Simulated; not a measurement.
# Ca4In8P8, a composed functional: a self-consistent calculation at fixed positions

Program: an electronic-structure code (development build), plane waves with its own PAW datasets. The cell is disordered. It was generated, and needn't be a real material.

## Input

Lengths are in Å, energies in eV and positions fractional. Keys for the starting density, mixing and convergence are left out.

```yaml
crystal:
  lattice:
    - [9.514055, -1.140311, 1.179681]
    - [0.230686, 7.265425, -0.881474]
    - [0.784267, 0.654749, 7.396872]
  atoms:
    - { symbol: Ca, position: [0.218084, 0.436891, 0.826591] }
    - { symbol: Ca, position: [0.915482, 0.077056, 0.785094] }
    - { symbol: Ca, position: [0.177793, 0.745326, 0.504286] }
    - { symbol: Ca, position: [0.073126, 0.072007, 0.166567] }
    - { symbol: In, position: [0.590771, 0.51408, 0.41025] }
    - { symbol: In, position: [0.643535, 0.036448, 0.35448] }
    - { symbol: In, position: [0.426566, 0.123726, 0.135311] }
    - { symbol: In, position: [0.869373, 0.741971, 0.40152] }
    - { symbol: In, position: [0.805465, 0.401133, 0.075045] }
    - { symbol: In, position: [0.358278, 0.107447, 0.590112] }
    - { symbol: In, position: [0.859604, 0.329858, 0.456256] }
    - { symbol: In, position: [0.609096, 0.218009, 0.761698] }
    - { symbol: P, position: [0.02102, 0.690274, 0.044162] }
    - { symbol: P, position: [0.526429, 0.56611, 0.803748] }
    - { symbol: P, position: [0.113815, 0.469201, 0.231753] }
    - { symbol: P, position: [0.897226, 0.659496, 0.77533] }
    - { symbol: P, position: [0.462923, 0.762551, 0.223224] }
    - { symbol: P, position: [0.290639, 0.804184, 0.007714] }
    - { symbol: P, position: [0.314801, 0.39577, 0.379219] }
    - { symbol: P, position: [0.659252, 0.86138, 0.678855] }
kpoints:
  mp_grid: { grid: [2, 3, 3], shift: [0.5, 0.5, 0.0] }
magnetization:
  spin_polarized: false
scf:
  occupations: { method: fermi_dirac }
  lower_state_search: "off"
hamiltonian:
  pseudopotentials: { kind: paw }
  xc:
    exchange: { pbe: { weight: 1.0, kappa: 0.623, mu: 0.2498 } }
    correlation: { pbe: { weight: 1.0, beta: 0.068 } }
basis:
  ecutwfc: 420
```

## Result

- Free energy: -58285.0003 eV per cell, -2914.2500 eV per atom (its zero depends on the PAW datasets)
- Energy extrapolated to zero smearing: -58284.8036 eV per cell
- Valence electrons: 184
- k-points at the start of the run: 9
- Spin: not polarised

Electrons near each atom are the smooth valence density's integral over a sphere (radii in Å: Ca 1.40, In 1.40, P 1.39). The spheres may overlap, only waves up to 11 Å⁻¹ are summed, and the values aren't ionic charges.

| Atom | Electrons |
|---|---|
| Ca 1 | 8.43 |
| Ca 2 | 8.40 |
| Ca 3 | 8.44 |
| Ca 4 | 8.45 |
| In 5 | 11.42 |
| In 6 | 11.45 |
| In 7 | 11.43 |
| In 8 | 11.49 |
| In 9 | 11.41 |
| In 10 | 11.44 |
| In 11 | 11.49 |
| In 12 | 11.48 |
| P 13 | 4.41 |
| P 14 | 4.18 |
| P 15 | 4.39 |
| P 16 | 4.21 |
| P 17 | 4.19 |
| P 18 | 4.19 |
| P 19 | 4.31 |
| P 20 | 4.30 |

Long-wave Fourier components of the smooth valence density, as the integral over the cell of the density times exp(-iG·r), in electrons:

| h k l | d, Å | Re | Im |
|---|---|---|---|
| 1 0 0 | 9.386 | -6.27 | 16.1 |
| 0 0 1 | 7.294 | -20.3 | -13.2 |
| 0 1 0 | 7.285 | 0.27 | -19.0 |
| 1 0 1 | 6.463 | 11.1 | -13.8 |
| 1 -1 0 | 6.046 | -17.5 | -21.6 |
| 1 1 0 | 5.502 | -3.15 | 7.74 |
| 1 0 -1 | 5.245 | 2.89 | -9.07 |
| 0 1 -1 | 5.174 | -6.70 | -8.51 |
| 0 1 1 | 5.135 | 5.88 | -7.00 |
| 1 -1 1 | 5.021 | -9.93 | 6.67 |
| 2 0 0 | 4.693 | -1.74 | 7.82 |
| 1 1 1 | 4.667 | -11.2 | 0.94 |
| 2 0 1 | 4.394 | 8.39 | -4.84 |
| 1 -1 -1 | 4.358 | 2.57 | 1.11 |

This state isn't known to be the ground state.
